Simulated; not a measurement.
# Ag2Bi2Se4, PBE: a self-consistent calculation at fixed positions

Program: an electronic-structure code (development build), plane waves with its own PAW datasets. The cell is a slab in vacuum. It was generated, and needn't be a real material.

## Input

Lengths are in Å, energies in eV and positions fractional. Keys for the starting density, mixing and convergence are left out.

```yaml
crystal:
  lattice:
    - [7.403329, 0.0, 0.0]
    - [-1.165592, 3.897111, 0.0]
    - [0.0, 0.0, 23.53055063]
  atoms:
    - { symbol: Ag, position: [0.049028, 0.733051, 0.44385219] }
    - { symbol: Ag, position: [0.128411, 0.219827, 0.59799096] }
    - { symbol: Bi, position: [0.50717, 0.452518, 0.36123252] }
    - { symbol: Bi, position: [0.580217, 0.986402, 0.51881539] }
    - { symbol: Se, position: [0.808638, 0.071785, 0.39746818] }
    - { symbol: Se, position: [0.884707, 0.629986, 0.56224996] }
    - { symbol: Se, position: [0.287845, 0.378948, 0.48396401] }
    - { symbol: Se, position: [0.392294, 0.871053, 0.63876749] }
kpoints:
  mp_grid: { grid: [3, 5, 1], shift: [0.5, 0.5, 0.0] }
magnetization:
  spin_polarized: false
scf:
  occupations: { method: fermi_dirac }
  lower_state_search: "off"
hamiltonian:
  pseudopotentials: { kind: paw }
  xc: pbe
efield:
  axis: 3
  dipole_correction: true
basis:
  ecutwfc: 420
```

## Result

- Free energy: -61849.5684 eV per cell, -7731.1961 eV per atom (its zero depends on the PAW datasets)
- Energy extrapolated to zero smearing: -61849.4908 eV per cell
- Valence electrons: 132
- k-points at the start of the run: 8
- Spin: not polarised

Electrons near each atom are the smooth valence density's integral over a sphere (radii in Å: Ag 1.40, Bi 1.40, Se 1.40). The spheres may overlap, only waves up to 11 Å⁻¹ are summed, and the values aren't ionic charges.

| Atom | Electrons |
|---|---|
| Ag 1 | 17.87 |
| Ag 2 | 17.83 |
| Bi 3 | 12.59 |
| Bi 4 | 12.57 |
| Se 5 | 14.79 |
| Se 6 | 14.80 |
| Se 7 | 14.83 |
| Se 8 | 14.65 |

Long-wave Fourier components of the smooth valence density, as its integral over the cell times exp(-iG·r), in electrons:

| h k l | d, Å | Re | Im |
|---|---|---|---|
| 0 0 1 | 23.531 | -111 | 1.92 |
| 0 0 2 | 11.765 | 59.4 | -2.98 |
| 0 0 3 | 7.843 | -6.61 | 2.35 |
| 1 0 0 | 7.093 | 5.80 | -11.0 |
| 1 0 1 | 6.791 | 5.75 | 11.0 |
| 1 0 -1 | 6.791 | -24.7 | 6.49 |
| 1 0 2 | 6.074 | -4.10 | -6.40 |
| 1 0 -2 | 6.074 | 35.1 | -1.48 |
| 0 0 4 | 5.883 | -23.4 | 0.13 |
| 1 0 3 | 5.261 | -4.28 | 0.93 |
| 1 0 -3 | 5.261 | -23.0 | 0.71 |
| 0 0 5 | 4.706 | 24.9 | -3.50 |
| 1 0 4 | 4.528 | 8.88 | 1.49 |
| 1 0 -4 | 4.528 | -11.4 | -5.98 |

This state isn't known to be the ground state.
